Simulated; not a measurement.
# Tm4Ga11, PBE: a self-consistent calculation at fixed positions

Program: an electronic-structure code (development build), plane waves with its own PAW datasets. The cell is a crystal's, with a point defect. It was generated, and needn't be a real material.

## Input

Lengths are in Å, energies in eV and positions fractional. Keys for the starting density, mixing and convergence are left out.

```yaml
crystal:
  lattice:
    - [4.278185, -0.142323, -4.228927]
    - [-0.165199, 8.373151, 0.119447]
    - [4.19239, -0.022876, 4.143132]
  atoms:
    - { symbol: Tm, position: [0.006272, 0.002839, 0.993394] }
    - { symbol: Tm, position: [0.999227, 0.499791, 0.995647] }
    - { symbol: Tm, position: [0.487854, 0.995367, 0.495118] }
    - { symbol: Tm, position: [0.504939, 0.498291, 0.505962] }
    - { symbol: Ga, position: [0.255403, 0.245452, 0.749238] }
    - { symbol: Ga, position: [0.254943, 0.738435, 0.756933] }
    - { symbol: Ga, position: [0.736857, 0.252442, 0.257899] }
    - { symbol: Ga, position: [0.749376, 0.750103, 0.242981] }
    - { symbol: Ga, position: [0.991852, 0.005391, 0.492367] }
    - { symbol: Ga, position: [0.002686, 0.515528, 0.495053] }
    - { symbol: Ga, position: [0.505214, 0.010737, 0.005543] }
    - { symbol: Ga, position: [0.493354, 0.497793, 0.999139] }
    - { symbol: Ga, position: [0.236997, 0.744167, 0.241606] }
    - { symbol: Ga, position: [0.750307, 0.243961, 0.748684] }
    - { symbol: Ga, position: [0.753441, 0.749996, 0.740124] }
kpoints:
  mp_grid: { grid: [3, 2, 3], shift: [0.0, 0.0, 0.0] }
magnetization:
  spin_polarized: false
scf:
  occupations: { method: fermi_dirac }
  lower_state_search: "off"
hamiltonian:
  pseudopotentials: { kind: paw }
  xc: pbe
basis:
  ecutwfc: 420
```

## Result

- Free energy: -93264.6245 eV per cell, -6217.6416 eV per atom (its zero depends on the PAW datasets)
- Energy extrapolated to zero smearing: -93263.9267 eV per cell
- Valence electrons: 235
- k-points at the start of the run: 10
- Spin: not polarised

Electrons near each atom are the smooth valence density's integral over a sphere (radii in Å: Tm 1.40, Ga 1.40). The spheres may overlap, only waves up to 11 Å⁻¹ are summed, and the values aren't ionic charges.

| Atom | Electrons |
|---|---|
| Tm 1 | 21.01 |
| Tm 2 | 21.03 |
| Tm 3 | 21.02 |
| Tm 4 | 21.03 |
| Ga 5 | 11.97 |
| Ga 6 | 12.03 |
| Ga 7 | 11.96 |
| Ga 8 | 12.01 |
| Ga 9 | 11.97 |
| Ga 10 | 12.01 |
| Ga 11 | 11.99 |
| Ga 12 | 11.98 |
| Ga 13 | 12.03 |
| Ga 14 | 12.01 |
| Ga 15 | 12.01 |

Long-wave Fourier components of the smooth valence density, as its integral over the cell times exp(-iG·r), in electrons:

| h k l | d, Å | Re | Im |
|---|---|---|---|
| 0 1 0 | 8.366 | -0.69 | 12.0 |
| 1 0 0 | 6.010 | -0.49 | 10.3 |
| 0 0 1 | 5.894 | 0.19 | 11.9 |
| 1 -1 0 | 4.995 | -11.1 | -3.16 |
| 0 1 -1 | 4.835 | -11.3 | 0.43 |
| 0 1 1 | 4.802 | 11.0 | -1.94 |
| 1 1 0 | 4.774 | 11.1 | 2.67 |
| 1 0 1 | 4.232 | 42.4 | -1.79 |
| 1 0 -1 | 4.184 | 21.1 | -2.28 |
| 0 2 0 | 4.183 | 42.0 | -6.40 |
| 1 -1 1 | 3.837 | -2.64 | 12.9 |
| 1 -1 -1 | 3.785 | 1.37 | -10.7 |
| 1 1 1 | 3.719 | 1.34 | -6.80 |
| 1 1 -1 | 3.701 | -0.40 | 9.69 |

This state isn't known to be the ground state.
